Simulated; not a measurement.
# Li3CaB2, a composed functional: a self-consistent calculation at fixed positions

Program: an electronic-structure code (development build), plane waves with its own PAW datasets. The cell is a known structure type with other elements put in, at an estimated volume, with no exact symmetry. It was generated, and needn't be a real material.

## Input

Lengths are in Å, energies in eV and positions fractional. Keys for the starting density, mixing and convergence are left out.

```yaml
crystal:
  lattice:
    - [5.4379598, -0.0280658, -0.01150867]
    - [-2.74328582, 4.70349831, -0.00156905]
    - [-0.00605162, -0.00444696, 2.85785313]
  atoms:
    - { symbol: Li, position: [0.494985, 0.000786, 0.981176] }
    - { symbol: Li, position: [0.482869, 0.486065, 0.040794] }
    - { symbol: Li, position: [0.982343, 0.490491, 0.990809] }
    - { symbol: Ca, position: [0.989528, 0.999021, 0.486168] }
    - { symbol: B, position: [0.339551, 0.679844, 0.482695] }
    - { symbol: B, position: [0.661724, 0.327206, 0.470004] }
kpoints:
  mp_grid: { grid: [4, 4, 6], shift: [0.0, 0.5, 0.0] }
magnetization:
  spin_polarized: false
scf:
  occupations: { method: fermi_dirac }
  lower_state_search: "off"
hamiltonian:
  pseudopotentials: { kind: paw }
  xc: { exchange: r2scan, correlation: pbesol }
basis:
  ecutwfc: 500
```

## Result

- Free energy: -2751.5131 eV per cell, -458.5855 eV per atom (its zero depends on the PAW datasets)
- Energy extrapolated to zero smearing: -2751.4700 eV per cell
- Valence electrons: 25
- k-points at the start of the run: 48
- Spin: not polarised

Electrons near each atom are the smooth valence density's integral over a sphere (radii in Å: Li 1.40, Ca 1.40, B 1.15). The spheres may overlap, only waves up to 11 Å⁻¹ are summed, and the values aren't ionic charges.

| Atom | Electrons |
|---|---|
| Li 1 | 3.63 |
| Li 2 | 3.53 |
| Li 3 | 3.52 |
| Ca 4 | 8.52 |
| B 5 | 2.44 |
| B 6 | 2.48 |

Long-wave Fourier components of the smooth valence density, as its integral over the cell times exp(-iG·r), in electrons:

| h k l | d, Å | Re | Im |
|---|---|---|---|
| 1 -1 0 | 4.726 | 2.63 | 0.24 |
| 0 1 0 | 4.689 | 2.98 | -0.28 |
| 1 0 0 | 4.683 | 2.57 | 0.45 |
| 0 0 1 | 2.858 | -2.56 | -1.03 |
| 1 -2 0 | 2.722 | 5.50 | 0.39 |
| 2 -1 0 | 2.719 | 5.43 | 0.25 |
| 1 1 0 | 2.698 | 5.39 | 0.29 |
| 1 -1 -1 | 2.448 | -5.55 | 0.62 |
| 1 0 -1 | 2.445 | -5.49 | -0.41 |
| 0 1 -1 | 2.444 | -5.49 | -0.55 |
| 1 -1 1 | 2.443 | -5.59 | -1.38 |
| 0 1 1 | 2.437 | -5.67 | -0.04 |
| 1 0 1 | 2.434 | -5.40 | -0.28 |
| 2 -2 0 | 2.363 | 8.61 | 0.86 |

This state isn't known to be the ground state.
